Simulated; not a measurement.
# O4F4Sb4, r2SCAN: a self-consistent calculation at fixed positions

Program: an electronic-structure code (development build), plane waves with its own PAW datasets. The cell is a known structure type with other elements put in, at an estimated volume, with no exact symmetry. It was generated, and needn't be a real material.

## Input

Lengths are in Å, energies in eV and positions fractional. Keys for the starting density, mixing and convergence are left out.

```yaml
crystal:
  lattice:
    - [9.14062516, -0.03527929, -0.04790382]
    - [-0.01629789, 4.14378464, 0.01702911]
    - [-0.02960191, 0.0227785, 5.5226162]
  atoms:
    - { symbol: O, position: [0.055128, 0.751235, 0.089314] }
    - { symbol: O, position: [0.437507, 0.264982, 0.593783] }
    - { symbol: O, position: [0.559837, 0.743513, 0.402743] }
    - { symbol: O, position: [0.939664, 0.218386, 0.930117] }
    - { symbol: F, position: [0.255789, 0.224185, 0.037884] }
    - { symbol: F, position: [0.253863, 0.764233, 0.563729] }
    - { symbol: F, position: [0.753395, 0.253428, 0.457098] }
    - { symbol: F, position: [0.715351, 0.759857, 0.944498] }
    - { symbol: Sb, position: [0.056838, 0.247729, 0.2004] }
    - { symbol: Sb, position: [0.433783, 0.74991, 0.710231] }
    - { symbol: Sb, position: [0.57537, 0.229796, 0.290069] }
    - { symbol: Sb, position: [0.933634, 0.716049, 0.796014] }
kpoints:
  mp_grid: { grid: [2, 4, 3], shift: [0.0, 0.5, 0.0] }
magnetization:
  spin_polarized: false
scf:
  occupations: { method: cold, width: 0.1872 }
  lower_state_search: "off"
hamiltonian:
  pseudopotentials: { kind: paw }
  xc: r2scan
basis:
  ecutwfc: 500
```

## Result

- Free energy: -31509.3108 eV per cell, -2625.7759 eV per atom (its zero depends on the PAW datasets)
- Energy extrapolated to zero smearing: -31509.3108 eV per cell
- Valence electrons: 112
- k-points at the start of the run: 12
- Spin: not polarised

Electrons near each atom are the smooth valence density's integral over a sphere (radii in Å: O 0.95, F 0.96, Sb 1.40). The spheres may overlap, only waves up to 11 Å⁻¹ are summed, and the values aren't ionic charges.

| Atom | Electrons |
|---|---|
| O 1 | 5.80 |
| O 2 | 5.73 |
| O 3 | 5.75 |
| O 4 | 5.86 |
| F 5 | 6.70 |
| F 6 | 6.81 |
| F 7 | 6.79 |
| F 8 | 6.67 |
| Sb 9 | 13.45 |
| Sb 10 | 13.42 |
| Sb 11 | 13.29 |
| Sb 12 | 13.05 |

Long-wave Fourier components of the smooth valence density, as the integral over the cell of the density times exp(-iG·r), in electrons:

| h k l | d, Å | Re | Im |
|---|---|---|---|
| 1 0 0 | 9.140 | -1.20 | 1.37 |
| 0 0 1 | 5.522 | 1.92 | 0.88 |
| 1 0 -1 | 4.749 | 24.5 | 1.18 |
| 1 0 1 | 4.705 | 29.0 | -1.80 |
| 2 0 0 | 4.570 | 21.4 | -1.14 |
| 0 1 0 | 4.144 | 1.41 | -0.02 |
| 1 -1 0 | 3.785 | -2.58 | 0.92 |
| 1 1 0 | 3.763 | -0.46 | -3.23 |
| 2 0 -1 | 3.539 | 36.0 | -0.18 |
| 2 0 1 | 3.503 | -31.7 | -3.60 |
| 0 1 1 | 3.327 | -31.7 | -3.03 |
| 0 1 -1 | 3.301 | 34.6 | 2.53 |
| 1 -1 -1 | 3.139 | 18.0 | 0.47 |
| 1 1 1 | 3.114 | -18.5 | -2.40 |

This state isn't known to be the ground state.
